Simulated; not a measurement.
# O6Se4Co4La4, PBE +U: a self-consistent calculation at fixed positions

Program: an electronic-structure code (development build), plane waves with its own PAW datasets. The cell matches entry 4102406 of the Crystallography Open Database, at 0.997 times its volume per atom.

## Input

Lengths are in Å, energies in eV and positions fractional. Keys for the starting density, mixing and convergence are left out.

```yaml
crystal:
  lattice:
    - [0.0, 0.0, 18.39906107]
    - [4.06529447, 0.0, 0.0]
    - [0.0, 4.06523453, 0.0]
  atoms:
    - { symbol: O, position: [0.25, 0.5, 0.0] }
    - { symbol: O, position: [0.75, 0.0, 0.5] }
    - { symbol: O, position: [0.25, 0.0, 0.5] }
    - { symbol: O, position: [0.75, 0.5, 0.0] }
    - { symbol: O, position: [0.0, 0.5, 0.5] }
    - { symbol: O, position: [0.5, 0.0, 0.0] }
    - { symbol: Se, position: [0.09533, 0.0, 0.0] }
    - { symbol: Se, position: [0.59533, 0.5, 0.5] }
    - { symbol: Se, position: [0.40467, 0.5, 0.5] }
    - { symbol: Se, position: [0.90467, 0.0, 0.0] }
    - { symbol: Co, position: [0.0, 0.5, 0.0] }
    - { symbol: Co, position: [0.5, 0.0, 0.5] }
    - { symbol: Co, position: [0.0, 0.0, 0.5] }
    - { symbol: Co, position: [0.5, 0.5, 0.0] }
    - { symbol: La, position: [0.1837, 0.5, 0.5] }
    - { symbol: La, position: [0.6837, 0.0, 0.0] }
    - { symbol: La, position: [0.3163, 0.0, 0.0] }
    - { symbol: La, position: [0.8163, 0.5, 0.5] }
kpoints:
  mp_grid: { grid: [1, 5, 5], shift: [0.5, 0.5, 0.5] }
magnetization:
  spin_polarized: true
scf:
  occupations: { method: cold, width: 0.0105 }
hamiltonian:
  pseudopotentials: { kind: paw }
  xc: pbe
  hubbard:
    projectors: all-electron-ortho-atomic
    sites: [{ species: Co, l: d, u_eff: 6.71 }]
basis:
  ecutwfc: 420
```

## Result

- Free energy: -70797.8603 eV per cell, -3933.2145 eV per atom (its zero depends on the PAW datasets)
- Energy extrapolated to zero smearing: -70797.8603 eV per cell
- Valence electrons: 212
- k-points at the start of the run: 13 (the crystal's symmetry wasn't imposed)
- Spin: collinear

Electrons near each atom are the smooth valence density's integral over a sphere (radii in Å: O 0.95, Se 1.40, Co 1.39, La 1.40). The spheres may overlap, only waves up to 11 Å⁻¹ are summed, and the values aren't ionic charges. The spin moments are the program's own, from other spheres that don't overlap.

| Atom | Electrons | Spin moment, μB |
|---|---|---|
| O 1 | 5.71 | 0.00 |
| O 2 | 5.71 | 0.00 |
| O 3 | 5.71 | 0.00 |
| O 4 | 5.71 | 0.00 |
| O 5 | 5.73 | 0.00 |
| O 6 | 5.73 | 0.00 |
| Se 7 | 15.15 | 0.00 |
| Se 8 | 15.15 | 0.00 |
| Se 9 | 15.15 | 0.00 |
| Se 10 | 15.15 | 0.00 |
| Co 11 | 16.26 | 2.52 |
| Co 12 | 16.26 | -2.52 |
| Co 13 | 16.26 | -2.52 |
| Co 14 | 16.26 | 2.52 |
| La 15 | 8.28 | 0.00 |
| La 16 | 8.28 | 0.00 |
| La 17 | 8.28 | 0.00 |
| La 18 | 8.28 | 0.00 |

Long-wave Fourier components of the smooth valence density, as its integral over the cell times exp(-iG·r), in electrons:

| h k l | d, Å | Re | Im |
|---|---|---|---|
| 2 0 0 | 9.200 | 49.6 | 0.00 |
| 4 0 0 | 4.600 | 48.8 | 0.00 |
| 1 1 0 | 3.970 | 22.3 | 0.00 |
| 1 -1 0 | 3.970 | 22.3 | 0.00 |
| 1 0 1 | 3.970 | 22.3 | 0.00 |
| 1 0 -1 | 3.970 | 22.3 | 0.00 |
| 3 1 0 | 3.389 | -1.70 | 0.00 |
| 3 -1 0 | 3.389 | -1.70 | 0.00 |
| 3 0 1 | 3.388 | -1.70 | 0.00 |
| 3 0 -1 | 3.388 | -1.70 | 0.00 |
| 6 0 0 | 3.067 | 14.5 | 0.00 |
| 0 1 1 | 2.875 | -0.07 | 0.00 |
| 0 1 -1 | 2.875 | -0.07 | 0.00 |
| 2 1 1 | 2.744 | -16.1 | 0.00 |

This state isn't known to be the ground state.
